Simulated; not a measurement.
# S5Pb9, revPBE: a self-consistent calculation at fixed positions

Program: an electronic-structure code (development build), plane waves with its own PAW datasets. The cell is a known structure type with other elements put in, at an estimated volume. It was generated, and needn't be a real material.

## Input

Lengths are in Å, energies in eV and positions fractional. Keys for the starting density, mixing and convergence are left out.

```yaml
crystal:
  lattice:
    - [4.770338, 0.0, 0.0]
    - [-2.385169, 4.131234, 0.0]
    - [-2.385169, 1.377074, 19.477873]
  atoms:
    - { symbol: S, position: [0.0, 0.0, 0.0] }
    - { symbol: Pb, position: [0.06, 0.94, 0.18] }
    - { symbol: Pb, position: [0.94, 0.06, 0.82] }
    - { symbol: S, position: [0.2, 0.8, 0.6] }
    - { symbol: S, position: [0.8, 0.2, 0.4] }
    - { symbol: Pb, position: [0.35, 0.65, 0.05] }
    - { symbol: Pb, position: [0.65, 0.35, 0.95] }
    - { symbol: Pb, position: [0.133, 0.867, 0.399] }
    - { symbol: Pb, position: [0.867, 0.133, 0.601] }
    - { symbol: Pb, position: [0.5, 0.5, 0.5] }
    - { symbol: Pb, position: [0.25, 0.75, 0.75] }
    - { symbol: Pb, position: [0.75, 0.25, 0.25] }
    - { symbol: S, position: [0.4, 0.6, 0.2] }
    - { symbol: S, position: [0.6, 0.4, 0.8] }
kpoints:
  mp_grid: { grid: [5, 5, 1], shift: [0.0, 0.0, 0.5] }
magnetization:
  spin_polarized: false
scf:
  occupations: { method: fermi_dirac }
  lower_state_search: "off"
hamiltonian:
  pseudopotentials: { kind: paw }
  xc: revpbe
basis:
  ecutwfc: 420
```

## Result

- Free energy: -111775.3516 eV per cell, -7983.9537 eV per atom (its zero depends on the PAW datasets)
- Energy extrapolated to zero smearing: -111775.1879 eV per cell
- Valence electrons: 156
- k-points at the start of the run: 9
- Spin: not polarised

Electrons near each atom are the smooth valence density's integral over a sphere (radii in Å: S 1.32, Pb 1.40). The spheres may overlap, only waves up to 11 Å⁻¹ are summed, and the values aren't ionic charges.

| Atom | Electrons |
|---|---|
| S 1 | 5.23 |
| Pb 2 | 12.07 |
| Pb 3 | 12.07 |
| S 4 | 5.25 |
| S 5 | 5.25 |
| Pb 6 | 11.94 |
| Pb 7 | 11.94 |
| Pb 8 | 11.99 |
| Pb 9 | 11.99 |
| Pb 10 | 11.91 |
| Pb 11 | 12.01 |
| Pb 12 | 12.01 |
| S 13 | 5.34 |
| S 14 | 5.34 |

Long-wave Fourier components of the smooth valence density, as its integral over the cell times exp(-iG·r), in electrons:

| h k l | d, Å | Re | Im |
|---|---|---|---|
| 0 0 1 | 19.478 | 1.94 | 0.00 |
| 0 0 2 | 9.739 | -0.85 | 0.00 |
| 0 0 3 | 6.493 | -13.2 | 0.00 |
| 0 0 4 | 4.870 | 17.0 | 0.00 |
| 1 0 0 | 4.121 | 10.1 | 0.00 |
| 1 -1 -1 | 4.121 | 10.1 | 0.00 |
| 0 1 0 | 4.121 | 10.1 | 0.00 |
| 1 0 -1 | 4.090 | -3.46 | 0.00 |
| 1 -1 0 | 4.090 | -3.46 | 0.00 |
| 0 1 1 | 4.090 | -3.46 | 0.00 |
| 1 0 1 | 3.975 | -4.33 | 0.00 |
| 1 -1 -2 | 3.975 | -4.35 | 0.00 |
| 0 1 -1 | 3.975 | -4.33 | 0.00 |
| 0 0 5 | 3.896 | 43.0 | 0.00 |

This state isn't known to be the ground state.
